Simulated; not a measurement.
# PbTiO3, r2SCAN: a self-consistent calculation at fixed positions

Program: an electronic-structure code (development build), plane waves with its own PAW datasets. The cell is strained, with displaced atoms. It was generated, and needn't be a real material.

## Input

Lengths are in Å, energies in eV and positions fractional. Keys for the starting density, mixing and convergence are left out.

```yaml
crystal:
  lattice:
    - [3.930345, -0.033962, -0.017704]
    - [-0.033962, 3.91899, -0.069274]
    - [-0.017704, -0.069274, 3.832222]
  atoms:
    - { symbol: Pb, position: [0.964751, 0.984678, 0.007933] }
    - { symbol: Ti, position: [0.517531, 0.521132, 0.483744] }
    - { symbol: O, position: [0.020179, 0.494968, 0.497874] }
    - { symbol: O, position: [0.514403, 0.974321, 0.48599] }
    - { symbol: O, position: [0.504942, 0.516398, 0.013313] }
kpoints:
  mp_grid: { grid: [5, 5, 5], shift: [0.5, 0.5, 0.0] }
magnetization:
  spin_polarized: false
scf:
  occupations: { method: fermi_dirac }
hamiltonian:
  pseudopotentials: { kind: paw }
  xc: r2scan
basis:
  ecutwfc: 500
```

## Result

- Free energy: -16135.3766 eV per cell, -3227.0753 eV per atom (its zero depends on the PAW datasets)
- Energy extrapolated to zero smearing: -16135.3766 eV per cell
- Valence electrons: 44
- k-points at the start of the run: 63
- Spin: not polarised

Electrons near each atom are the smooth valence density's integral over a sphere (radii in Å: Pb 1.40, Ti 1.40, O 0.95). The spheres may overlap, only waves up to 11 Å⁻¹ are summed, and the values aren't ionic charges.

| Atom | Electrons |
|---|---|
| Pb 1 | 11.83 |
| Ti 2 | 12.39 |
| O 3 | 5.75 |
| O 4 | 5.79 |
| O 5 | 5.80 |

Long-wave Fourier components of the smooth valence density, as the integral over the cell of the density times exp(-iG·r), in electrons:

| h k l | d, Å | Re | Im |
|---|---|---|---|
| 1 0 0 | 3.930 | -4.53 | 2.93 |
| 0 1 0 | 3.917 | -4.39 | 3.23 |
| 0 0 1 | 3.830 | -4.32 | -2.26 |
| 1 -1 0 | 2.799 | 9.51 | 3.11 |
| 0 1 -1 | 2.789 | 9.07 | -0.79 |
| 1 0 -1 | 2.756 | 8.79 | -0.01 |
| 1 1 0 | 2.750 | 8.65 | -0.01 |
| 1 0 1 | 2.730 | 9.08 | 2.06 |
| 0 1 1 | 2.691 | 9.16 | 0.03 |
| 1 -1 1 | 2.280 | 10.5 | -1.49 |
| 1 1 -1 | 2.268 | 10.5 | 3.17 |
| 1 -1 -1 | 2.240 | 9.98 | 0.09 |
| 1 1 1 | 2.201 | 9.82 | 1.60 |
| 2 0 0 | 1.965 | 17.2 | -0.73 |

This state isn't known to be the ground state.
